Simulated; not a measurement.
# K4Se4Mg2, PBE: a self-consistent calculation at fixed positions

Program: an electronic-structure code (development build), plane waves with its own PAW datasets. The cell is a known structure type with other elements put in, then strained and with its atoms displaced. It was generated, and needn't be a real material.

## Input

Lengths are in Å, energies in eV and positions fractional. Keys for the starting density, mixing and convergence are left out.

```yaml
crystal:
  lattice:
    - [0.06018, 0.085536, 6.350191]
    - [7.164709, 0.157413, 0.066964]
    - [3.697167, 6.77589, -3.053998]
  atoms:
    - { symbol: K, position: [0.157625, 0.193735, 0.296755] }
    - { symbol: K, position: [0.855537, 0.8105, 0.703663] }
    - { symbol: K, position: [0.369281, 0.470055, 0.731466] }
    - { symbol: K, position: [0.655637, 0.502846, 0.305685] }
    - { symbol: Se, position: [0.910278, 0.306462, 0.793254] }
    - { symbol: Se, position: [0.090416, 0.714856, 0.193017] }
    - { symbol: Se, position: [0.614129, 0.088061, 0.226731] }
    - { symbol: Se, position: [0.385874, 0.914923, 0.781345] }
    - { symbol: Mg, position: [0.25219, 0.99785, 0.001673] }
    - { symbol: Mg, position: [0.754305, 0.003765, 0.996983] }
kpoints:
  mp_grid: { grid: [3, 3, 3], shift: [0.5, 0.5, 0.5] }
magnetization:
  spin_polarized: false
scf:
  occupations: { method: fermi_dirac }
  lower_state_search: "off"
hamiltonian:
  pseudopotentials: { kind: paw }
  xc: pbe
basis:
  ecutwfc: 420
```

## Result

- Free energy: -31887.2241 eV per cell, -3188.7224 eV per atom (its zero depends on the PAW datasets)
- Energy extrapolated to zero smearing: -31887.2241 eV per cell
- Valence electrons: 120
- k-points at the start of the run: 14
- Spin: not polarised

Electrons near each atom are the smooth valence density's integral over a sphere (radii in Å: K 1.40, Se 1.40, Mg 1.40). The spheres may overlap, only waves up to 11 Å⁻¹ are summed, and the values aren't ionic charges.

| Atom | Electrons |
|---|---|
| K 1 | 7.83 |
| K 2 | 7.83 |
| K 3 | 7.83 |
| K 4 | 7.81 |
| Se 5 | 15.14 |
| Se 6 | 15.17 |
| Se 7 | 15.07 |
| Se 8 | 15.08 |
| Mg 9 | 9.18 |
| Mg 10 | 9.15 |

Long-wave Fourier components of the smooth valence density, as its integral over the cell times exp(-iG·r), in electrons:

| h k l | d, Å | Re | Im |
|---|---|---|---|
| 0 0 1 | 6.733 | 24.4 | 0.77 |
| 0 1 1 | 6.437 | 21.3 | -0.17 |
| 0 1 0 | 6.211 | 25.1 | -1.11 |
| 1 0 0 | 5.800 | 2.21 | 0.31 |
| 1 0 -1 | 5.685 | 0.11 | -2.30 |
| 1 1 0 | 4.793 | -0.60 | 0.01 |
| 1 -1 -1 | 4.708 | 1.70 | -0.25 |
| 1 1 1 | 3.997 | 29.1 | 0.26 |
| 0 1 2 | 3.879 | 23.6 | 0.40 |
| 1 -1 -2 | 3.875 | 27.9 | 0.18 |
| 1 -1 0 | 3.842 | -23.9 | -3.20 |
| 1 1 -1 | 3.818 | -25.1 | 2.36 |
| 0 1 -1 | 3.731 | 17.8 | 3.05 |
| 1 0 1 | 3.711 | 5.90 | -2.19 |

This state isn't known to be the ground state.
